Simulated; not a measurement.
# Zr2Br6, a composed functional: a self-consistent calculation at fixed positions

Program: an electronic-structure code (development build), plane waves with its own PAW datasets. The cell is a known structure type with other elements put in, at an estimated volume. It was generated, and needn't be a real material.

## Input

Lengths are in Å, energies in eV and positions fractional. Keys for the starting density, mixing and convergence are left out.

```yaml
crystal:
  lattice:
    - [7.6672, 0.0, 0.0]
    - [-3.8336, 6.639993, 0.0]
    - [0.0, 0.0, 4.402926]
  atoms:
    - { symbol: Zr, position: [0.3333, 0.6667, 0.25] }
    - { symbol: Zr, position: [0.6666, 0.3333, 0.75] }
    - { symbol: Br, position: [0.375, 0.292, 0.25] }
    - { symbol: Br, position: [0.083, 0.375, 0.75] }
    - { symbol: Br, position: [0.708, 0.083, 0.25] }
    - { symbol: Br, position: [0.625, 0.708, 0.75] }
    - { symbol: Br, position: [0.917, 0.625, 0.25] }
    - { symbol: Br, position: [0.292, 0.917, 0.75] }
kpoints:
  mp_grid: { grid: [3, 3, 4], shift: [0.0, 0.0, 0.0] }
magnetization:
  spin_polarized: false
scf:
  occupations: { method: cold, width: 0.2302 }
  lower_state_search: "off"
hamiltonian:
  pseudopotentials: { kind: paw }
  xc: { exchange: { rpw86: 0.13, slater: 0.87 }, correlation: lyp }
basis:
  ecutwfc: 420
```

## Result

- Free energy: -24171.6661 eV per cell, -3021.4583 eV per atom (its zero depends on the PAW datasets)
- Energy extrapolated to zero smearing: -24171.6192 eV per cell
- Valence electrons: 66
- k-points at the start of the run: 15
- Spin: not polarised

Electrons near each atom are the smooth valence density's integral over a sphere (radii in Å: Zr 1.40, Br 1.40). The spheres may overlap, only waves up to 11 Å⁻¹ are summed, and the values aren't ionic charges.

| Atom | Electrons |
|---|---|
| Zr 1 | 9.66 |
| Zr 2 | 9.66 |
| Br 3 | 6.00 |
| Br 4 | 6.00 |
| Br 5 | 6.00 |
| Br 6 | 6.00 |
| Br 7 | 6.00 |
| Br 8 | 6.00 |

Long-wave Fourier components of the smooth valence density, as the integral over the cell of the density times exp(-iG·r), in electrons:

| h k l | d, Å | Re | Im |
|---|---|---|---|
| 0 1 0 | 6.640 | -11.1 | 0.00 |
| 1 0 0 | 6.640 | -11.1 | 0.00 |
| 1 -1 0 | 6.640 | -11.1 | 0.00 |
| 1 1 0 | 3.834 | 4.96 | 0.00 |
| 1 -2 0 | 3.834 | 4.96 | 0.00 |
| 2 -1 0 | 3.834 | 4.96 | 0.01 |
| 0 1 1 | 3.670 | 6.41 | 0.00 |
| 0 1 -1 | 3.670 | -6.41 | 0.00 |
| 1 0 1 | 3.670 | -6.41 | 0.00 |
| 1 0 -1 | 3.670 | 6.41 | 0.00 |
| 1 -1 1 | 3.670 | 6.41 | 0.00 |
| 1 -1 -1 | 3.670 | -6.41 | 0.00 |
| 0 2 0 | 3.320 | -8.70 | 0.00 |
| 2 0 0 | 3.320 | -8.69 | 0.00 |

This state isn't known to be the ground state.
